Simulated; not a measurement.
# P4O10, a composed functional: a self-consistent calculation at fixed positions

Program: an electronic-structure code (development build), plane waves with its own PAW datasets. The cell is a known structure type with other elements put in, at an estimated volume, with no exact symmetry. It was generated, and needn't be a real material.

## Input

Lengths are in Å, energies in eV and positions fractional. Keys for the starting density, mixing and convergence are left out.

```yaml
crystal:
  lattice:
    - [-0.00113409, 4.08894285, 2.65425374]
    - [0.00534813, -4.09141022, 2.65805639]
    - [8.22101811, -0.00528207, -2.6496263]
  atoms:
    - { symbol: P, position: [0.351875, 0.004624, 0.350224] }
    - { symbol: P, position: [0.64036, 0.975686, 0.655787] }
    - { symbol: P, position: [0.752511, 0.935132, 0.162228] }
    - { symbol: P, position: [0.754385, 0.599999, 0.839103] }
    - { symbol: O, position: [0.506353, 0.343007, 0.39121] }
    - { symbol: O, position: [0.978572, 0.118034, 0.610351] }
    - { symbol: O, position: [0.844962, 0.189577, 0.095896] }
    - { symbol: O, position: [0.084799, 0.758232, 0.885743] }
    - { symbol: O, position: [0.450486, 0.816125, 0.239103] }
    - { symbol: O, position: [0.607323, 0.243166, 0.769739] }
    - { symbol: O, position: [0.986856, 0.843115, 0.275372] }
    - { symbol: O, position: [0.578011, 0.715075, 0.718573] }
    - { symbol: O, position: [0.36492, 0.839915, 0.49369] }
    - { symbol: O, position: [0.611126, 0.607825, 0.008572] }
kpoints:
  mp_grid: { grid: [4, 4, 3], shift: [0.5, 0.5, 0.0] }
magnetization:
  spin_polarized: false
scf:
  occupations: { method: fermi_dirac }
  lower_state_search: "off"
hamiltonian:
  pseudopotentials: { kind: paw }
  xc: { exchange: r2scan, correlation: pbe }
basis:
  ecutwfc: 500
```

## Result

- Free energy: -8723.6756 eV per cell, -623.1197 eV per atom (its zero depends on the PAW datasets)
- Energy extrapolated to zero smearing: -8723.6756 eV per cell
- Valence electrons: 80
- k-points at the start of the run: 24
- Spin: not polarised

Electrons near each atom are the smooth valence density's integral over a sphere (radii in Å: P 1.39, O 0.95). The spheres may overlap, only waves up to 11 Å⁻¹ are summed, and the values aren't ionic charges.

| Atom | Electrons |
|---|---|
| P 1 | 9.92 |
| P 2 | 9.42 |
| P 3 | 8.87 |
| P 4 | 9.35 |
| O 5 | 5.93 |
| O 6 | 5.72 |
| O 7 | 6.00 |
| O 8 | 5.98 |
| O 9 | 6.12 |
| O 10 | 6.12 |
| O 11 | 6.04 |
| O 12 | 6.29 |
| O 13 | 6.08 |
| O 14 | 5.89 |

Long-wave Fourier components of the smooth valence density, as its integral over the cell times exp(-iG·r), in electrons:

| h k l | d, Å | Re | Im |
|---|---|---|---|
| 0 0 1 | 8.223 | -1.15 | 0.03 |
| 0 1 0 | 4.304 | 11.4 | 11.8 |
| 0 1 -1 | 4.300 | -10.7 | 10.2 |
| 1 0 0 | 4.299 | -11.2 | 11.6 |
| 1 0 -1 | 4.298 | 12.6 | 10.9 |
| 0 0 2 | 4.112 | -8.45 | 0.41 |
| 1 -1 0 | 4.090 | 0.30 | 0.01 |
| 1 -1 -1 | 3.664 | 1.72 | -1.66 |
| 1 -1 1 | 3.660 | 2.00 | 0.21 |
| 0 1 1 | 3.462 | -5.60 | -1.12 |
| 1 0 1 | 3.457 | 0.70 | 9.16 |
| 1 0 -2 | 3.456 | -7.24 | 0.20 |
| 0 1 -2 | 3.455 | 0.65 | 4.94 |
| 1 -1 -2 | 2.902 | -22.1 | 2.77 |

This state isn't known to be the ground state.
